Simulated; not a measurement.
# I4N4Ca8, PBE: a self-consistent calculation at fixed positions

Program: an electronic-structure code (development build), plane waves with its own PAW datasets. The cell is a slab in vacuum. It was generated, and needn't be a real material.

## Input

Lengths are in Å, energies in eV and positions fractional. Keys for the starting density, mixing and convergence are left out.

```yaml
crystal:
  lattice:
    - [20.929083, 0.0, 0.0]
    - [-0.049492, -3.686981, 0.0]
    - [0.0, 0.0, 16.929607]
  atoms:
    - { symbol: I, position: [0.751104, 0.586315, 0.093516] }
    - { symbol: I, position: [0.757471, 0.071351, 0.278678] }
    - { symbol: I, position: [0.240992, 0.147995, 0.139189] }
    - { symbol: I, position: [0.250014, 0.620756, 0.347389] }
    - { symbol: "N", position: [0.986913, 0.111466, 0.032733] }
    - { symbol: "N", position: [0.004288, 0.591837, 0.192201] }
    - { symbol: "N", position: [0.506796, 0.138313, 0.032206] }
    - { symbol: "N", position: [0.50068, 0.622642, 0.205582] }
    - { symbol: Ca, position: [0.081048, 0.595912, 0.080839] }
    - { symbol: Ca, position: [0.077559, 0.087384, 0.282745] }
    - { symbol: Ca, position: [0.598293, 0.029498, 0.167071] }
    - { symbol: Ca, position: [0.581399, 0.61275, 0.338559] }
    - { symbol: Ca, position: [0.422088, 0.586382, 0.077434] }
    - { symbol: Ca, position: [0.413914, 0.11239, 0.273261] }
    - { symbol: Ca, position: [0.912681, 0.020338, 0.163917] }
    - { symbol: Ca, position: [0.920262, 0.596732, 0.348388] }
kpoints:
  mp_grid: { grid: [1, 5, 1], shift: [0.0, 0.0, 0.0] }
magnetization:
  spin_polarized: false
scf:
  occupations: { method: fermi_dirac }
  lower_state_search: "off"
hamiltonian:
  pseudopotentials: { kind: paw }
  xc: pbe
basis:
  ecutwfc: 420
```

## Result

- Free energy: -46118.0326 eV per cell, -2882.3770 eV per atom (its zero depends on the PAW datasets)
- Energy extrapolated to zero smearing: -46117.7529 eV per cell
- Valence electrons: 168
- k-points at the start of the run: 3
- Spin: not polarised

Electrons near each atom are the smooth valence density's integral over a sphere (radii in Å: I 1.40, N 1.02, Ca 1.40). The spheres may overlap, only waves up to 11 Å⁻¹ are summed, and the values aren't ionic charges.

| Atom | Electrons |
|---|---|
| I 1 | 15.02 |
| I 2 | 15.03 |
| I 3 | 15.03 |
| I 4 | 15.01 |
| N 5 | 4.26 |
| N 6 | 4.46 |
| N 7 | 4.28 |
| N 8 | 4.43 |
| Ca 9 | 8.34 |
| Ca 10 | 8.28 |
| Ca 11 | 8.30 |
| Ca 12 | 8.34 |
| Ca 13 | 8.34 |
| Ca 14 | 8.27 |
| Ca 15 | 8.33 |
| Ca 16 | 8.30 |

Long-wave Fourier components of the smooth valence density, as the integral over the cell of the density times exp(-iG·r), in electrons:

| h k l | d, Å | Re | Im |
|---|---|---|---|
| 1 0 0 | 20.927 | 2.44 | 1.84 |
| 0 0 1 | 16.930 | 37.9 | -125 |
| 1 0 1 | 13.162 | 2.40 | 2.62 |
| 1 0 -1 | 13.162 | -2.23 | 6.00 |
| 2 0 0 | 10.464 | -8.32 | -0.31 |
| 2 0 1 | 8.901 | 6.27 | 9.33 |
| 2 0 -1 | 8.901 | 7.32 | -11.6 |
| 0 0 2 | 8.465 | -38.5 | -27.4 |
| 1 0 2 | 7.847 | 5.06 | -4.95 |
| 1 0 -2 | 7.847 | -4.26 | -3.81 |
| 3 0 0 | 6.976 | -2.30 | 1.44 |
| 2 0 2 | 6.581 | 4.90 | -2.19 |
| 2 0 -2 | 6.581 | 9.34 | 2.99 |
| 3 0 1 | 6.450 | 3.17 | -18.3 |

This state isn't known to be the ground state.
